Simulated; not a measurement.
# Au2FI5Cs2, a composed functional: a self-consistent calculation at fixed positions

Program: an electronic-structure code (development build), plane waves with its own PAW datasets. The cell is a crystal's, with a point defect. It was generated, and needn't be a real material.

## Input

Lengths are in Å, energies in eV and positions fractional. Keys for the starting density, mixing and convergence are left out.

```yaml
crystal:
  lattice:
    - [-0.002836, 7.931931, -0.002519]
    - [7.936744, -0.002836, 0.00047]
    - [3.966611, 3.966386, -5.789001]
  atoms:
    - { symbol: Au, position: [0.015, 0.99922, 0.988564] }
    - { symbol: Au, position: [0.499228, 0.499684, 0.978249] }
    - { symbol: F, position: [0.221667, 0.212383, 0.013339] }
    - { symbol: I, position: [0.217392, 0.772018, 0.022155] }
    - { symbol: I, position: [0.744735, 0.768665, 0.994044] }
    - { symbol: I, position: [0.776805, 0.21747, 0.008818] }
    - { symbol: I, position: [0.711515, 0.701707, 0.585253] }
    - { symbol: I, position: [0.289436, 0.27367, 0.437653] }
    - { symbol: Cs, position: [0.742497, 0.245355, 0.514143] }
    - { symbol: Cs, position: [0.250298, 0.751173, 0.499569] }
kpoints:
  mp_grid: { grid: [3, 3, 3], shift: [0.0, 0.0, 0.5] }
magnetization:
  spin_polarized: false
scf:
  occupations: { method: fermi_dirac }
  lower_state_search: "off"
hamiltonian:
  pseudopotentials: { kind: paw }
  xc:
    exchange: { pbe: { weight: 1.0, kappa: 0.838, mu: 0.2023 } }
    correlation: lyp
basis:
  ecutwfc: 420
```

## Result

- Free energy: -75796.8015 eV per cell, -7579.6802 eV per atom (its zero depends on the PAW datasets)
- Energy extrapolated to zero smearing: -75796.7903 eV per cell
- Valence electrons: 148
- k-points at the start of the run: 14
- Spin: not polarised

Electrons near each atom are the smooth valence density's integral over a sphere (radii in Å: Au 1.40, F 0.96, I 1.40, Cs 1.40). The spheres may overlap, only waves up to 11 Å⁻¹ are summed, and the values aren't ionic charges.

| Atom | Electrons |
|---|---|
| Au 1 | 17.92 |
| Au 2 | 18.04 |
| F 3 | 6.56 |
| I 4 | 15.24 |
| I 5 | 15.04 |
| I 6 | 15.16 |
| I 7 | 15.37 |
| I 8 | 15.15 |
| Cs 9 | 6.67 |
| Cs 10 | 6.67 |

Long-wave Fourier components of the smooth valence density, as its integral over the cell times exp(-iG·r), in electrons:

| h k l | d, Å | Re | Im |
|---|---|---|---|
| 0 1 0 | 6.546 | 1.98 | 7.89 |
| 0 1 1 | 6.546 | 1.96 | 6.67 |
| 1 0 1 | 6.545 | -2.75 | 5.53 |
| 1 0 0 | 6.541 | -1.42 | 6.66 |
| 0 0 1 | 5.788 | 44.0 | 2.99 |
| 1 -1 0 | 5.612 | 42.5 | -1.86 |
| 1 1 1 | 5.608 | 56.6 | -0.56 |
| 1 -1 1 | 4.030 | 10.2 | 8.80 |
| 1 1 2 | 4.029 | 20.9 | 0.89 |
| 1 -1 -1 | 4.028 | 11.1 | -3.98 |
| 1 1 0 | 4.027 | 22.3 | -2.69 |
| 0 2 1 | 3.968 | 21.1 | 5.79 |
| 2 0 1 | 3.966 | 20.2 | -2.98 |
| 1 0 2 | 3.471 | 16.3 | -0.26 |

This state isn't known to be the ground state.
